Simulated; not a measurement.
# Pd4In4Eu4, r2SCAN: a self-consistent calculation at fixed positions

Program: an electronic-structure code (development build), plane waves with its own PAW datasets. The cell is strained, with displaced atoms. It was generated, and needn't be a real material.

## Input

Lengths are in Å, energies in eV and positions fractional. Keys for the starting density, mixing and convergence are left out.

```yaml
crystal:
  lattice:
    - [7.529209, -0.01665, 0.069381]
    - [-0.009944, 4.360682, 0.000801]
    - [0.079174, 0.001531, 8.392272]
  atoms:
    - { symbol: Pd, position: [0.150959, 0.202784, 0.045669] }
    - { symbol: Pd, position: [0.369582, 0.723716, 0.604788] }
    - { symbol: Pd, position: [0.633885, 0.257965, 0.42134] }
    - { symbol: Pd, position: [0.900787, 0.769206, 0.95983] }
    - { symbol: In, position: [0.271582, 0.311728, 0.352539] }
    - { symbol: In, position: [0.228891, 0.6837, 0.901697] }
    - { symbol: In, position: [0.760459, 0.276949, 0.135593] }
    - { symbol: In, position: [0.756386, 0.755691, 0.642224] }
    - { symbol: Eu, position: [0.043875, 0.203803, 0.691379] }
    - { symbol: Eu, position: [0.489039, 0.888015, 0.108843] }
    - { symbol: Eu, position: [0.526584, 0.28126, 0.799207] }
    - { symbol: Eu, position: [0.925833, 0.730277, 0.292255] }
kpoints:
  mp_grid: { grid: [3, 4, 2], shift: [0.5, 0.0, 0.0] }
magnetization:
  spin_polarized: false
scf:
  occupations: { method: fermi_dirac }
  lower_state_search: standard
hamiltonian:
  pseudopotentials: { kind: paw }
  xc: r2scan
basis:
  ecutwfc: 500
```

## Result

- Free energy: -85485.7973 eV per cell, -7123.8164 eV per atom (its zero depends on the PAW datasets)
- Energy extrapolated to zero smearing: -85485.5031 eV per cell
- Valence electrons: 192
- k-points at the start of the run: 14
- Spin: not polarised

Electrons near each atom are the smooth valence density's integral over a sphere (radii in Å: Pd 1.40, In 1.40, Eu 1.40). The spheres may overlap, only waves up to 11 Å⁻¹ are summed, and the values aren't ionic charges.

| Atom | Electrons |
|---|---|
| Pd 1 | 17.46 |
| Pd 2 | 17.25 |
| Pd 3 | 17.25 |
| Pd 4 | 17.41 |
| In 5 | 11.49 |
| In 6 | 11.94 |
| In 7 | 11.87 |
| In 8 | 11.63 |
| Eu 9 | 14.73 |
| Eu 10 | 14.91 |
| Eu 11 | 14.82 |
| Eu 12 | 14.81 |

Long-wave Fourier components of the smooth valence density, as its integral over the cell times exp(-iG·r), in electrons:

| h k l | d, Å | Re | Im |
|---|---|---|---|
| 0 0 1 | 8.391 | 14.4 | 3.93 |
| 1 0 0 | 7.528 | -0.02 | 0.81 |
| 1 0 1 | 5.656 | 29.2 | -10.0 |
| 1 0 -1 | 5.552 | 7.37 | -3.93 |
| 0 1 0 | 4.361 | 3.00 | -3.33 |
| 0 0 2 | 4.196 | 6.17 | -10.3 |
| 0 1 1 | 3.870 | 0.54 | 2.47 |
| 0 1 -1 | 3.869 | 21.7 | 8.59 |
| 1 -1 0 | 3.781 | 5.35 | -6.42 |
| 1 1 0 | 3.766 | -3.51 | 10.8 |
| 2 0 0 | 3.764 | 0.81 | 3.06 |
| 1 0 2 | 3.694 | -0.29 | -2.80 |
| 1 0 -2 | 3.636 | -0.62 | -10.3 |
| 1 -1 1 | 3.459 | -8.86 | 3.44 |

This state isn't known to be the ground state.
